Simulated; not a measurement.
# Cu4La4Mg2, PBE: a self-consistent calculation at fixed positions

Program: an electronic-structure code (development build), plane waves with its own PAW datasets. The cell matches entry 7222590 of the Crystallography Open Database, at 1.035 times its volume per atom.

## Input

Lengths are in Å, energies in eV and positions fractional. Keys for the starting density, mixing and convergence are left out.

```yaml
crystal:
  lattice:
    - [8.012748, 0.0, 0.0]
    - [0.0, 8.012748, 0.0]
    - [0.0, 0.0, 4.009055]
  atoms:
    - { symbol: Cu, position: [0.3805, 0.8805, 0.0] }
    - { symbol: Cu, position: [0.1195, 0.3805, 0.0] }
    - { symbol: Cu, position: [0.6195, 0.1195, 0.0] }
    - { symbol: Cu, position: [0.8805, 0.6195, 0.0] }
    - { symbol: La, position: [0.17368, 0.67368, 0.5] }
    - { symbol: La, position: [0.32632, 0.17368, 0.5] }
    - { symbol: La, position: [0.82632, 0.32632, 0.5] }
    - { symbol: La, position: [0.67368, 0.82632, 0.5] }
    - { symbol: Mg, position: [0.0, 0.0, 0.0] }
    - { symbol: Mg, position: [0.5, 0.5, 0.0] }
kpoints:
  mp_grid: { grid: [3, 3, 5], shift: [0.0, 0.0, 0.5] }
magnetization:
  spin_polarized: false
scf:
  occupations: { method: fermi_dirac }
  lower_state_search: "off"
hamiltonian:
  pseudopotentials: { kind: paw }
  xc: pbe
basis:
  ecutwfc: 420
```

## Result

- Free energy: -55350.8144 eV per cell, -5535.0814 eV per atom (its zero depends on the PAW datasets)
- Energy extrapolated to zero smearing: -55350.6712 eV per cell
- Valence electrons: 140
- k-points at the start of the run: 9
- Spin: not polarised

Electrons near each atom are the smooth valence density's integral over a sphere (radii in Å: Cu 1.40, La 1.40, Mg 1.40). The spheres may overlap, only waves up to 11 Å⁻¹ are summed, and the values aren't ionic charges.

| Atom | Electrons |
|---|---|
| Cu 1 | 18.41 |
| Cu 2 | 18.41 |
| Cu 3 | 18.41 |
| Cu 4 | 18.41 |
| La 5 | 8.24 |
| La 6 | 8.24 |
| La 7 | 8.24 |
| La 8 | 8.24 |
| Mg 9 | 8.85 |
| Mg 10 | 8.85 |

Long-wave Fourier components of the smooth valence density, as its integral over the cell times exp(-iG·r), in electrons:

| h k l | d, Å | Re | Im |
|---|---|---|---|
| 1 1 0 | 5.666 | -26.6 | 0.00 |
| 1 -1 0 | 5.666 | -26.6 | 0.00 |
| 0 0 1 | 4.009 | 57.2 | 0.00 |
| 0 2 0 | 4.006 | 6.83 | 0.00 |
| 2 0 0 | 4.006 | 6.83 | 0.00 |
| 1 2 0 | 3.583 | 27.6 | 0.00 |
| 1 -2 0 | 3.583 | -27.6 | 0.00 |
| 2 1 0 | 3.583 | -27.6 | 0.00 |
| 2 -1 0 | 3.583 | 27.6 | 0.00 |
| 1 1 1 | 3.273 | -13.7 | 0.00 |
| 1 1 -1 | 3.273 | -13.7 | 0.00 |
| 1 -1 1 | 3.273 | -13.7 | 0.00 |
| 1 -1 -1 | 3.273 | -13.7 | 0.00 |
| 0 2 1 | 2.834 | 25.9 | 0.00 |

This state isn't known to be the ground state.
